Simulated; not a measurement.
# VIr3, a composed functional: a self-consistent calculation at fixed positions

Program: an electronic-structure code (development build), plane waves with its own PAW datasets. The cell matches entry 1523511 of the Crystallography Open Database, at 1.002 times its volume per atom.

## Input

Lengths are in Å, energies in eV and positions fractional. Keys for the starting density, mixing and convergence are left out.

```yaml
crystal:
  lattice:
    - [3.815167, 0.0, 0.0]
    - [0.0, 3.815167, 0.0]
    - [0.0, 0.0, 3.815167]
  atoms:
    - { symbol: V, position: [0.0, 0.0, 0.0] }
    - { symbol: Ir, position: [0.0, 0.5, 0.5] }
    - { symbol: Ir, position: [0.5, 0.0, 0.5] }
    - { symbol: Ir, position: [0.5, 0.5, 0.0] }
kpoints:
  mp_grid: { grid: [3, 3, 3], shift: [0, 0, 0] }
magnetization:
  spin_polarized: false
scf:
  occupations: { method: fermi_dirac }
hamiltonian:
  pseudopotentials: { kind: paw }
  xc: { preset: r2scan0, exx: 0.313 }
basis:
  ecutwfc: 500
```

## Result

The hybrid ran on the mesh above. Its free energy and density were then corrected to a 5×5×5 mesh, by adding the change that an r2SCAN run showed between the two meshes.

- Free energy: -38748.0484 eV per cell, -9687.0121 eV per atom (its zero depends on the PAW datasets)
- Valence electrons: 64
- k-points at the start of the run: 4
- Spin: not polarised

Electrons near each atom are the smooth valence density's integral over a sphere (radii in Å: V 1.40, Ir 1.40). The spheres may overlap, only waves up to 11 Å⁻¹ are summed, and the values aren't ionic charges.

| Atom | Electrons |
|---|---|
| V 1 | 12.37 |
| Ir 2 | 16.28 |
| Ir 3 | 16.28 |
| Ir 4 | 16.28 |

Long-wave Fourier components of the smooth valence density, as its integral over the cell times exp(-iG·r), in electrons:

| h k l | d, Å | Re | Im |
|---|---|---|---|
| 0 0 1 | 3.815 | -2.49 | 0.00 |
| 0 1 0 | 3.815 | -2.49 | 0.00 |
| 1 0 0 | 3.815 | -2.49 | 0.00 |
| 0 1 1 | 2.698 | -1.34 | 0.00 |
| 0 1 -1 | 2.698 | -1.34 | 0.00 |
| 1 0 1 | 2.698 | -1.34 | 0.00 |
| 1 0 -1 | 2.698 | -1.34 | 0.00 |
| 1 1 0 | 2.698 | -1.34 | 0.00 |
| 1 -1 0 | 2.698 | -1.34 | 0.00 |
| 1 1 1 | 2.203 | 26.1 | 0.00 |
| 1 1 -1 | 2.203 | 26.1 | 0.00 |
| 1 -1 1 | 2.203 | 26.1 | 0.00 |
| 1 -1 -1 | 2.203 | 26.1 | 0.00 |
| 0 0 2 | 1.908 | 20.7 | 0.00 |

This state isn't known to be the ground state.
